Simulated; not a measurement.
# Fe2C2O6, a composed functional: a self-consistent calculation at fixed positions

Program: an electronic-structure code (development build), plane waves with its own PAW datasets. The cell matches entry 9015056 of the Crystallography Open Database, at 1.047 times its volume per atom.

## Input

Lengths are in Å, energies in eV and positions fractional. Keys for the starting density, mixing and convergence are left out.

```yaml
crystal:
  lattice:
    - [2.21106979, 1.27656153, 4.24444167]
    - [-2.21106979, 1.27656153, 4.24444167]
    - [0.0, -2.55312305, 4.24444167]
  atoms:
    - { symbol: Fe, position: [0.0, 0.0, 0.0] }
    - { symbol: Fe, position: [0.5, 0.5, 0.5] }
    - { symbol: C, position: [0.25, 0.25, 0.25] }
    - { symbol: C, position: [0.75, 0.75, 0.75] }
    - { symbol: O, position: [0.5398, 0.9602, 0.25] }
    - { symbol: O, position: [0.25, 0.5398, 0.9602] }
    - { symbol: O, position: [0.9602, 0.25, 0.5398] }
    - { symbol: O, position: [0.4602, 0.0398, 0.75] }
    - { symbol: O, position: [0.75, 0.4602, 0.0398] }
    - { symbol: O, position: [0.0398, 0.75, 0.4602] }
kpoints:
  mp_grid: { grid: [5, 5, 5], shift: [0.5, 0.5, 0.5] }
magnetization:
  spin_polarized: false
scf:
  occupations: { method: fermi_dirac }
  lower_state_search: "off"
hamiltonian:
  pseudopotentials: { kind: paw }
  xc: { exchange: r2scan, correlation: pbe }
basis:
  ecutwfc: 500
```

## Result

- Free energy: -12882.4085 eV per cell, -1288.2409 eV per atom (its zero depends on the PAW datasets)
- Energy extrapolated to zero smearing: -12882.4084 eV per cell
- Valence electrons: 76
- k-points at the start of the run: 19
- Spin: not polarised

Electrons near each atom are the smooth valence density's integral over a sphere (radii in Å: Fe 1.40, C 1.06, O 0.95). The spheres may overlap, only waves up to 11 Å⁻¹ are summed, and the values aren't ionic charges.

| Atom | Electrons |
|---|---|
| Fe 1 | 17.17 |
| Fe 2 | 17.17 |
| C 3 | 6.03 |
| C 4 | 6.03 |
| O 5 | 6.13 |
| O 6 | 6.13 |
| O 7 | 6.13 |
| O 8 | 6.13 |
| O 9 | 6.13 |
| O 10 | 6.13 |

Long-wave Fourier components of the smooth valence density, as its integral over the cell times exp(-iG·r), in electrons:

| h k l | d, Å | Re | Im |
|---|---|---|---|
| 0 1 1 | 3.282 | 14.8 | 0.00 |
| 1 0 1 | 3.282 | 14.8 | 0.00 |
| 1 1 0 | 3.282 | 14.8 | 0.00 |
| 1 1 2 | 2.448 | 27.0 | 0.00 |
| 1 2 1 | 2.448 | 27.0 | 0.00 |
| 2 1 1 | 2.448 | 27.0 | 0.00 |
| 1 -1 0 | 2.211 | 11.7 | 0.00 |
| 0 1 -1 | 2.211 | 11.7 | 0.00 |
| 1 0 -1 | 2.211 | 11.7 | 0.00 |
| 2 2 2 | 2.122 | -4.27 | 0.00 |
| 0 1 2 | 1.961 | -14.4 | 0.00 |
| 0 2 1 | 1.961 | 14.4 | 0.00 |
| 1 0 2 | 1.961 | 14.4 | 0.00 |
| 2 0 1 | 1.961 | -14.4 | 0.00 |

This state isn't known to be the ground state.
